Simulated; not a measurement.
# TaPtN2, PBE with spin-orbit coupling: a self-consistent calculation at fixed positions

Program: an electronic-structure code (development build), plane waves with its own PAW datasets. The cell is a known structure type with other elements put in, at an estimated volume. It was generated, and needn't be a real material.

## Input

Lengths are in Å, energies in eV and positions fractional. Keys for the starting density, mixing and convergence are left out.

```yaml
crystal:
  lattice:
    - [3.157734, 0.0, 0.0]
    - [-1.578867, 2.734682, 0.0]
    - [0.0, -1.823118, 5.852954]
  atoms:
    - { symbol: Ta, position: [0.5, 0.0, 0.5] }
    - { symbol: Pt, position: [0.0, 0.0, 0.0] }
    - { symbol: "N", position: [0.119, 0.238, 0.357] }
    - { symbol: "N", position: [0.881, 0.762, 0.643] }
kpoints:
  mp_grid: { grid: [7, 7, 3], shift: [0.0, 0.0, 0.0] }
magnetization:
  noncollinear: true
  spin_orbit: true
scf:
  occupations: { method: fermi_dirac }
hamiltonian:
  pseudopotentials: { kind: paw_fr }
  xc: pbe
basis:
  ecutwfc: 420
```

## Result

- Free energy: -23281.0505 eV per cell, -5820.2626 eV per atom (its zero depends on the PAW datasets)
- Energy extrapolated to zero smearing: -23281.0259 eV per cell
- Valence electrons: 41
- k-points at the start of the run: 147 (the crystal's symmetry wasn't imposed)
- Spin: spinor wavefunctions, with every site's spin moment under 0.01 μB

Electrons near each atom are the smooth valence density's integral over a sphere (radii in Å: Ta 1.40, Pt 1.40, N 1.02). The spheres may overlap, only waves up to 11 Å⁻¹ are summed, and the values aren't ionic charges.

| Atom | Electrons |
|---|---|
| Ta 1 | 12.14 |
| Pt 2 | 16.83 |
| N 3 | 5.25 |
| N 4 | 5.25 |

Long-wave Fourier components of the smooth valence density, as its integral over the cell times exp(-iG·r), in electrons:

| h k l | d, Å | Re | Im |
|---|---|---|---|
| 0 0 1 | 5.853 | -0.58 | 0.00 |
| 0 0 2 | 2.926 | 15.5 | 0.00 |
| 0 1 -1 | 2.702 | 8.62 | 0.00 |
| 1 0 0 | 2.702 | 8.62 | 0.00 |
| 1 -1 0 | 2.702 | 8.62 | 0.00 |
| 0 1 0 | 2.611 | 15.1 | 0.00 |
| 1 0 -1 | 2.611 | 15.1 | 0.00 |
| 1 -1 1 | 2.611 | 15.1 | 0.00 |
| 0 1 -2 | 2.321 | 7.33 | 0.00 |
| 1 0 1 | 2.321 | 7.33 | 0.00 |
| 1 -1 -1 | 2.321 | 7.33 | 0.00 |
| 0 1 1 | 2.158 | -0.81 | 0.00 |
| 1 0 -2 | 2.158 | -0.81 | 0.00 |
| 1 -1 2 | 2.158 | -0.81 | 0.00 |

This state isn't known to be the ground state.
